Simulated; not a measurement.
# KNiB6, HSE06: a self-consistent calculation at fixed positions

Program: an electronic-structure code (development build), plane waves with its own PAW datasets. The cell is a known structure type with other elements put in, at an estimated volume. It was generated, and needn't be a real material.

## Input

Lengths are in Å, energies in eV and positions fractional. Keys for the starting density, mixing and convergence are left out.

```yaml
crystal:
  lattice:
    - [3.368098, 1.944573, 2.191178]
    - [-3.368098, 1.944573, 2.191178]
    - [0.0, -3.889147, 2.191178]
  atoms:
    - { symbol: K, position: [0.5, 0.5001, 0.5] }
    - { symbol: Ni, position: [0.0, 0.0, 0.0] }
    - { symbol: B, position: [0.2787, 0.2787, 0.9493] }
    - { symbol: B, position: [0.9493, 0.2787, 0.2787] }
    - { symbol: B, position: [0.2787, 0.9493, 0.2787] }
    - { symbol: B, position: [0.0507, 0.7213, 0.7213] }
    - { symbol: B, position: [0.7213, 0.7213, 0.0507] }
    - { symbol: B, position: [0.7213, 0.0507, 0.7213] }
kpoints:
  mp_grid: { grid: [3, 3, 3], shift: [0, 0, 0] }
magnetization:
  spin_polarized: false
scf:
  occupations: { method: methfessel_paxton, width: 0.1456 }
hamiltonian:
  pseudopotentials: { kind: paw }
  xc: hse06
basis:
  ecutwfc: 420
```

## Result

The hybrid ran on the mesh above. Its free energy and density were then corrected to a 4×4×4 mesh, by adding the change that a PBE run showed between the two meshes.

- Free energy: -8290.5921 eV per cell, -1036.3240 eV per atom (its zero depends on the PAW datasets)
- Valence electrons: 45
- k-points at the start of the run: 10
- Spin: not polarised

Electrons near each atom are the smooth valence density's integral over a sphere (radii in Å: K 1.40, Ni 1.38, B 1.15). The spheres may overlap, only waves up to 11 Å⁻¹ are summed, and the values aren't ionic charges.

| Atom | Electrons |
|---|---|
| K 1 | 8.36 |
| Ni 2 | 20.61 |
| B 3 | 2.82 |
| B 4 | 2.82 |
| B 5 | 2.82 |
| B 6 | 2.82 |
| B 7 | 2.82 |
| B 8 | 2.82 |

Long-wave Fourier components of the smooth valence density, as its integral over the cell times exp(-iG·r), in electrons:

| h k l | d, Å | Re | Im |
|---|---|---|---|
| 0 0 1 | 4.363 | 11.3 | 0.00 |
| 1 0 0 | 4.363 | 11.3 | 0.00 |
| 0 1 0 | 4.363 | 11.3 | 0.00 |
| 1 0 -1 | 3.368 | 19.9 | 0.00 |
| 0 1 -1 | 3.368 | 19.9 | 0.00 |
| 1 -1 0 | 3.368 | 19.9 | 0.00 |
| 1 0 1 | 2.864 | 16.7 | 0.00 |
| 0 1 1 | 2.864 | 16.7 | 0.00 |
| 1 1 0 | 2.864 | 16.7 | 0.00 |
| 1 1 -1 | 2.666 | 10.7 | 0.00 |
| 1 -1 -1 | 2.666 | 10.7 | 0.00 |
| 1 -1 1 | 2.666 | 10.7 | 0.00 |
| 1 1 1 | 2.191 | 4.11 | 0.00 |
| 0 0 2 | 2.182 | 13.7 | 0.00 |

This state isn't known to be the ground state.
